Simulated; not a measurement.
# ErH3, r2SCAN: a self-consistent calculation at fixed positions

Program: an electronic-structure code (development build), plane waves with its own PAW datasets. The system is an isolated atom, molecule or cluster in a periodic box.

## Input

Lengths are in Å, energies in eV and positions fractional. Keys for the starting density, mixing and convergence are left out.

```yaml
crystal:
  lattice:
    - [13.837079, 0.0, 0.0]
    - [0.0, 13.837079, 0.0]
    - [0.0, 0.0, 13.837079]
  atoms:
    - { symbol: Er, position: [0.5, 0.5, 0.5], spin: 3 }
    - { symbol: H, position: [0.642568999, 0.5, 0.558569742] }
    - { symbol: H, position: [0.4287155, 0.623468375, 0.558569742] }
    - { symbol: H, position: [0.4287155, 0.376531625, 0.558569742] }
kpoints:
  mp_grid: { grid: [1, 1, 1], shift: [0.0, 0.0, 0.0] }
magnetization:
  spin_polarized: true
scf:
  occupations: { method: gaussian, width: 0.0202 }
hamiltonian:
  pseudopotentials: { kind: paw }
  xc: r2scan
total_charge: 1
basis:
  ecutwfc: 500
```

## Result

- Free energy: -12137.4764 eV per cell, -3034.3691 eV per atom (its zero depends on the PAW datasets)
- Energy extrapolated to zero smearing: -12137.4708 eV per cell
- Valence electrons: 24
- k-points at the start of the run: 1 (the crystal's symmetry wasn't imposed)
- Spin: collinear
- Total spin moment of the cell: about 4.0 μB

Electrons near each atom are the smooth valence density's integral over a sphere (radii in Å: Er 1.40, H 0.66). The spheres may overlap, only waves up to 11 Å⁻¹ are summed, and the values aren't ionic charges. The spin moments are the program's own, from other spheres that don't overlap.

| Atom | Electrons | Spin moment, μB |
|---|---|---|
| Er 1 | 19.61 | 2.81 |
| H 2 | 0.56 | 0.27 |
| H 3 | 0.55 | 0.29 |
| H 4 | 0.55 | 0.29 |

Long-wave Fourier components of the smooth valence density, as its integral over the cell times exp(-iG·r), in electrons:

| h k l | d, Å | Re | Im |
|---|---|---|---|
| 0 0 1 | 13.837 | -23.3 | 1.29 |
| 0 1 0 | 13.837 | -22.9 | 0.00 |
| 1 0 0 | 13.837 | -22.9 | -0.08 |
| 0 1 1 | 9.784 | 22.3 | -1.04 |
| 0 1 -1 | 9.784 | 22.3 | 1.04 |
| 1 0 1 | 9.784 | 22.3 | -0.96 |
| 1 0 -1 | 9.784 | 22.3 | 1.12 |
| 1 1 0 | 9.784 | 21.9 | -0.18 |
| 1 -1 0 | 9.784 | 21.9 | -0.17 |
| 1 1 1 | 7.989 | -21.3 | 0.98 |
| 1 1 -1 | 7.989 | -21.4 | -0.66 |
| 1 -1 1 | 7.989 | -21.3 | 0.98 |
| 1 -1 -1 | 7.989 | -21.4 | -0.66 |
| 0 0 2 | 6.918 | 21.5 | -2.22 |

This state isn't known to be the ground state.
